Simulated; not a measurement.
# Zn8Cl4N4, r2SCAN: a self-consistent calculation at fixed positions

Program: an electronic-structure code (development build), plane waves with its own PAW datasets. The cell is strained, with displaced atoms. It was generated, and needn't be a real material.

## Input

Lengths are in Å, energies in eV and positions fractional. Keys for the starting density, mixing and convergence are left out.

```yaml
crystal:
  lattice:
    - [6.255826, -0.087633, -0.079836]
    - [-0.105582, 7.248056, 0.07379]
    - [-0.077273, 0.05928, 5.950803]
  atoms:
    - { symbol: Zn, position: [0.35972, 0.311708, 0.661012] }
    - { symbol: Zn, position: [0.60834, 0.669806, 0.194883] }
    - { symbol: Zn, position: [0.105704, 0.812356, 0.167098] }
    - { symbol: Zn, position: [0.893933, 0.160985, 0.673128] }
    - { symbol: Zn, position: [0.000583, 0.436929, 0.296976] }
    - { symbol: Zn, position: [0.967285, 0.574637, 0.804228] }
    - { symbol: Zn, position: [0.460059, 0.94384, 0.852325] }
    - { symbol: Zn, position: [0.51434, 0.054061, 0.345022] }
    - { symbol: Cl, position: [0.586801, 0.62483, 0.65753] }
    - { symbol: Cl, position: [0.397201, 0.368763, 0.123666] }
    - { symbol: Cl, position: [0.920265, 0.125648, 0.103926] }
    - { symbol: Cl, position: [0.067421, 0.878295, 0.64632] }
    - { symbol: "N", position: [0.091538, 0.37485, 0.655802] }
    - { symbol: "N", position: [0.916543, 0.626308, 0.143549] }
    - { symbol: "N", position: [0.400859, 0.888456, 0.104188] }
    - { symbol: "N", position: [0.575412, 0.14092, 0.621815] }
kpoints:
  mp_grid: { grid: [3, 3, 3], shift: [0.5, 0.5, 0.0] }
magnetization:
  spin_polarized: false
scf:
  occupations: { method: fermi_dirac }
  lower_state_search: "off"
hamiltonian:
  pseudopotentials: { kind: paw }
  xc: r2scan
total_charge: -1
basis:
  ecutwfc: 500
```

## Result

- Free energy: -32477.3519 eV per cell, -2029.8345 eV per atom (its zero depends on the PAW datasets)
- Energy extrapolated to zero smearing: -32477.3166 eV per cell
- Valence electrons: 145
- k-points at the start of the run: 14
- Spin: not polarised

Electrons near each atom are the smooth valence density's integral over a sphere (radii in Å: Zn 1.40, Cl 1.28, N 1.02). The spheres may overlap, only waves up to 11 Å⁻¹ are summed, and the values aren't ionic charges.

| Atom | Electrons |
|---|---|
| Zn 1 | 12.03 |
| Zn 2 | 11.28 |
| Zn 3 | 11.86 |
| Zn 4 | 11.58 |
| Zn 5 | 11.78 |
| Zn 6 | 11.53 |
| Zn 7 | 12.25 |
| Zn 8 | 11.73 |
| Cl 9 | 6.25 |
| Cl 10 | 6.25 |
| Cl 11 | 6.27 |
| Cl 12 | 6.31 |
| N 13 | 5.01 |
| N 14 | 5.13 |
| N 15 | 5.15 |
| N 16 | 4.99 |

Long-wave Fourier components of the smooth valence density, as its integral over the cell times exp(-iG·r), in electrons:

| h k l | d, Å | Re | Im |
|---|---|---|---|
| 0 1 0 | 7.245 | 1.44 | 0.23 |
| 1 0 0 | 6.252 | 2.69 | -1.94 |
| 0 0 1 | 5.949 | 1.91 | 1.25 |
| 1 -1 0 | 4.801 | -18.5 | -3.58 |
| 1 1 0 | 4.669 | -23.6 | -1.55 |
| 0 1 1 | 4.642 | 16.9 | 24.2 |
| 0 1 -1 | 4.554 | -15.9 | 18.7 |
| 1 0 -1 | 4.365 | -0.28 | -4.14 |
| 1 0 1 | 4.256 | 3.54 | -0.32 |
| 1 -1 -1 | 3.796 | 1.71 | -8.91 |
| 1 1 -1 | 3.684 | 7.42 | -8.62 |
| 1 -1 1 | 3.678 | -7.53 | -2.50 |
| 1 1 1 | 3.662 | -4.18 | -8.08 |
| 0 2 0 | 3.622 | 3.60 | -3.81 |

This state isn't known to be the ground state.
